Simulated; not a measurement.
# Ba2S6Ta2, a composed functional: a self-consistent calculation at fixed positions

Program: an electronic-structure code (development build), plane waves with its own PAW datasets. The cell is disordered. It was generated, and needn't be a real material.

## Input

Lengths are in Å, energies in eV and positions fractional. Keys for the starting density, mixing and convergence are left out.

```yaml
crystal:
  lattice:
    - [4.854521, 0.076102, -1.472164]
    - [-0.227669, 8.072676, 0.005019]
    - [3.807039, 0.197232, 5.605787]
  atoms:
    - { symbol: Ba, position: [0.478716, 0.322794, 0.921592] }
    - { symbol: Ba, position: [0.75015, 0.017811, 0.260881] }
    - { symbol: S, position: [0.929584, 0.876965, 0.639807] }
    - { symbol: S, position: [0.488838, 0.755585, 0.62437] }
    - { symbol: S, position: [0.230805, 0.782929, 0.300026] }
    - { symbol: S, position: [0.946731, 0.573221, 0.666502] }
    - { symbol: S, position: [0.583166, 0.709681, 0.972251] }
    - { symbol: S, position: [0.22965, 0.97713, 0.840612] }
    - { symbol: Ta, position: [0.813884, 0.549727, 0.264203] }
    - { symbol: Ta, position: [0.146158, 0.241067, 0.532853] }
kpoints:
  mp_grid: { grid: [4, 3, 3], shift: [0.5, 0.0, 0.5] }
magnetization:
  spin_polarized: false
scf:
  occupations: { method: fermi_dirac }
  lower_state_search: "off"
hamiltonian:
  pseudopotentials: { kind: paw }
  xc: { exchange: { rpbe: 0.73, rpw86: 0.27 }, correlation: pbe }
basis:
  ecutwfc: 420
```

## Result

- Free energy: -37309.8462 eV per cell, -3730.9846 eV per atom (its zero depends on the PAW datasets)
- Energy extrapolated to zero smearing: -37309.6478 eV per cell
- Valence electrons: 82
- k-points at the start of the run: 18
- Spin: not polarised

Electrons near each atom are the smooth valence density's integral over a sphere (radii in Å: Ba 1.40, S 1.32, Ta 1.40). The spheres may overlap, only waves up to 11 Å⁻¹ are summed, and the values aren't ionic charges.

| Atom | Electrons |
|---|---|
| Ba 1 | 7.38 |
| Ba 2 | 7.40 |
| S 3 | 5.22 |
| S 4 | 5.18 |
| S 5 | 5.19 |
| S 6 | 5.18 |
| S 7 | 5.20 |
| S 8 | 5.21 |
| Ta 9 | 10.60 |
| Ta 10 | 10.70 |

Long-wave Fourier components of the smooth valence density, as its integral over the cell times exp(-iG·r), in electrons:

| h k l | d, Å | Re | Im |
|---|---|---|---|
| 0 1 0 | 8.074 | -1.54 | 6.21 |
| 0 0 1 | 6.470 | -8.72 | -0.58 |
| 0 1 1 | 5.095 | 0.94 | 4.86 |
| 0 1 -1 | 5.005 | -4.37 | -1.87 |
| 1 0 0 | 4.843 | 4.42 | 3.08 |
| 1 0 1 | 4.588 | -2.76 | 2.23 |
| 1 -1 0 | 4.184 | 8.45 | -5.38 |
| 1 1 0 | 4.122 | -8.37 | -9.44 |
| 0 2 0 | 4.037 | -4.13 | -0.98 |
| 1 -1 1 | 3.994 | -1.00 | 0.28 |
| 1 1 1 | 3.983 | 8.01 | 3.90 |
| 0 2 1 | 3.453 | -0.96 | -6.33 |
| 1 0 -1 | 3.419 | -22.0 | 5.76 |
| 0 2 -1 | 3.397 | 11.2 | 10.1 |

This state isn't known to be the ground state.
